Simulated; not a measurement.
# In8Rh2Yb2, a composed functional: a self-consistent calculation at fixed positions

Program: an electronic-structure code (development build), plane waves with its own PAW datasets. The cell is a known structure type with other elements put in, at an estimated volume. It was generated, and needn't be a real material.

## Input

Lengths are in Å, energies in eV and positions fractional. Keys for the starting density, mixing and convergence are left out.

```yaml
crystal:
  lattice:
    - [4.373764, 0.0, 0.0]
    - [2.186882, -8.142385, 0.0]
    - [0.0, 0.0, -7.395548]
  atoms:
    - { symbol: In, position: [0.5, 0.0, 0.0] }
    - { symbol: In, position: [0.5, 0.0, 0.5] }
    - { symbol: Rh, position: [0.77375, 0.4525, 0.75] }
    - { symbol: Rh, position: [0.22625, 0.5475, 0.25] }
    - { symbol: In, position: [0.31762, 0.36476, 0.95174] }
    - { symbol: In, position: [0.68238, 0.63524, 0.45174] }
    - { symbol: In, position: [0.68238, 0.63524, 0.04826] }
    - { symbol: In, position: [0.31762, 0.36476, 0.54826] }
    - { symbol: Yb, position: [0.12919, 0.74162, 0.75] }
    - { symbol: Yb, position: [0.87081, 0.25838, 0.25] }
    - { symbol: In, position: [0.93584, 0.12832, 0.75] }
    - { symbol: In, position: [0.06416, 0.87168, 0.25] }
kpoints:
  mp_grid: { grid: [4, 3, 3], shift: [0.5, 0.0, 0.0] }
magnetization:
  spin_polarized: false
scf:
  occupations: { method: fermi_dirac }
  lower_state_search: "off"
hamiltonian:
  pseudopotentials: { kind: paw }
  xc: { exchange: rpbe, correlation: pbe }
basis:
  ecutwfc: 420
```

## Result

- Free energy: -85289.1347 eV per cell, -7107.4279 eV per atom (its zero depends on the PAW datasets)
- Energy extrapolated to zero smearing: -85288.9720 eV per cell
- Valence electrons: 186
- k-points at the start of the run: 12
- Spin: not polarised

Electrons near each atom are the smooth valence density's integral over a sphere (radii in Å: In 1.40, Rh 1.40, Yb 1.40). The spheres may overlap, only waves up to 11 Å⁻¹ are summed, and the values aren't ionic charges.

| Atom | Electrons |
|---|---|
| In 1 | 11.49 |
| In 2 | 11.49 |
| Rh 3 | 16.43 |
| Rh 4 | 16.43 |
| In 5 | 11.63 |
| In 6 | 11.63 |
| In 7 | 11.63 |
| In 8 | 11.63 |
| Yb 9 | 22.01 |
| Yb 10 | 22.01 |
| In 11 | 11.55 |
| In 12 | 11.55 |

Long-wave Fourier components of the smooth valence density, as its integral over the cell times exp(-iG·r), in electrons:

| h k l | d, Å | Re | Im |
|---|---|---|---|
| 0 1 0 | 8.142 | -24.0 | 0.00 |
| 0 1 1 | 5.474 | -7.92 | 0.00 |
| 0 1 -1 | 5.474 | 7.92 | 0.00 |
| 1 0 0 | 4.224 | 13.1 | 0.00 |
| 1 1 0 | 4.224 | 13.1 | 0.00 |
| 0 2 0 | 4.071 | -2.79 | 0.00 |
| 0 0 2 | 3.698 | -32.5 | 0.00 |
| 1 0 1 | 3.668 | 4.44 | 0.00 |
| 1 0 -1 | 3.668 | -4.44 | 0.00 |
| 1 1 1 | 3.668 | -4.43 | 0.00 |
| 1 1 -1 | 3.668 | 4.43 | 0.00 |
| 0 2 1 | 3.567 | -2.88 | 0.00 |
| 0 2 -1 | 3.567 | 2.88 | 0.00 |
| 1 2 0 | 3.406 | -15.7 | 0.00 |

This state isn't known to be the ground state.
